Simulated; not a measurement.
# Ga3Sc, a composed functional +U: a self-consistent calculation at fixed positions

Program: an electronic-structure code (development build), plane waves with its own PAW datasets. The cell is a known structure type with other elements put in, at an estimated volume. It was generated, and needn't be a real material.

## Input

Lengths are in Å, energies in eV and positions fractional. Keys for the starting density, mixing and convergence are left out.

```yaml
crystal:
  lattice:
    - [4.149219, 0.0, 0.0]
    - [0.0, 4.149219, 0.0]
    - [0.0, 0.0, 4.149219]
  atoms:
    - { symbol: Ga, position: [0.0, 0.5, 0.5] }
    - { symbol: Ga, position: [0.5, 0.0, 0.5] }
    - { symbol: Ga, position: [0.5, 0.5, 0.0] }
    - { symbol: Sc, position: [0.0, 0.0, 0.0] }
kpoints:
  mp_grid: { grid: [4, 4, 4], shift: [0.0, 0.0, 0.0] }
magnetization:
  spin_polarized: false
scf:
  occupations: { method: methfessel_paxton, width: 0.0262 }
  lower_state_search: "off"
hamiltonian:
  pseudopotentials: { kind: paw }
  xc: { exchange: slater, correlation: pbe }
  hubbard:
    projectors: all-electron-ortho-atomic
    sites: [{ species: Sc, l: d, u_eff: 3.96 }]
basis:
  ecutwfc: 420
```

## Result

- Free energy: -13084.1764 eV per cell, -3271.0441 eV per atom (its zero depends on the PAW datasets)
- Energy extrapolated to zero smearing: -13084.1762 eV per cell
- Valence electrons: 50
- k-points at the start of the run: 10
- Spin: not polarised

Electrons near each atom are the smooth valence density's integral over a sphere (radii in Å: Ga 1.40, Sc 1.40). The spheres may overlap, only waves up to 11 Å⁻¹ are summed, and the values aren't ionic charges.

| Atom | Electrons |
|---|---|
| Ga 1 | 12.03 |
| Ga 2 | 12.03 |
| Ga 3 | 12.03 |
| Sc 4 | 9.53 |

Eigenvalues of the Hubbard occupation matrices (for one spin):

- Sc 4 3d: 0.15 0.15 0.20 0.20 0.20

Long-wave Fourier components of the smooth valence density, as its integral over the cell times exp(-iG·r), in electrons:

| h k l | d, Å | Re | Im |
|---|---|---|---|
| 0 0 1 | 4.149 | -2.66 | 0.00 |
| 0 1 0 | 4.149 | -2.66 | 0.00 |
| 1 0 0 | 4.149 | -2.66 | 0.00 |
| 0 1 1 | 2.934 | -2.91 | 0.00 |
| 0 1 -1 | 2.934 | -2.91 | 0.00 |
| 1 0 1 | 2.934 | -2.91 | 0.00 |
| 1 0 -1 | 2.934 | -2.91 | 0.00 |
| 1 1 0 | 2.934 | -2.91 | 0.00 |
| 1 -1 0 | 2.934 | -2.91 | 0.00 |
| 1 1 1 | 2.396 | 28.6 | 0.00 |
| 1 1 -1 | 2.396 | 28.6 | 0.00 |
| 1 -1 1 | 2.396 | 28.6 | 0.00 |
| 1 -1 -1 | 2.396 | 28.6 | 0.00 |
| 0 0 2 | 2.075 | 25.5 | 0.00 |

This state isn't known to be the ground state.
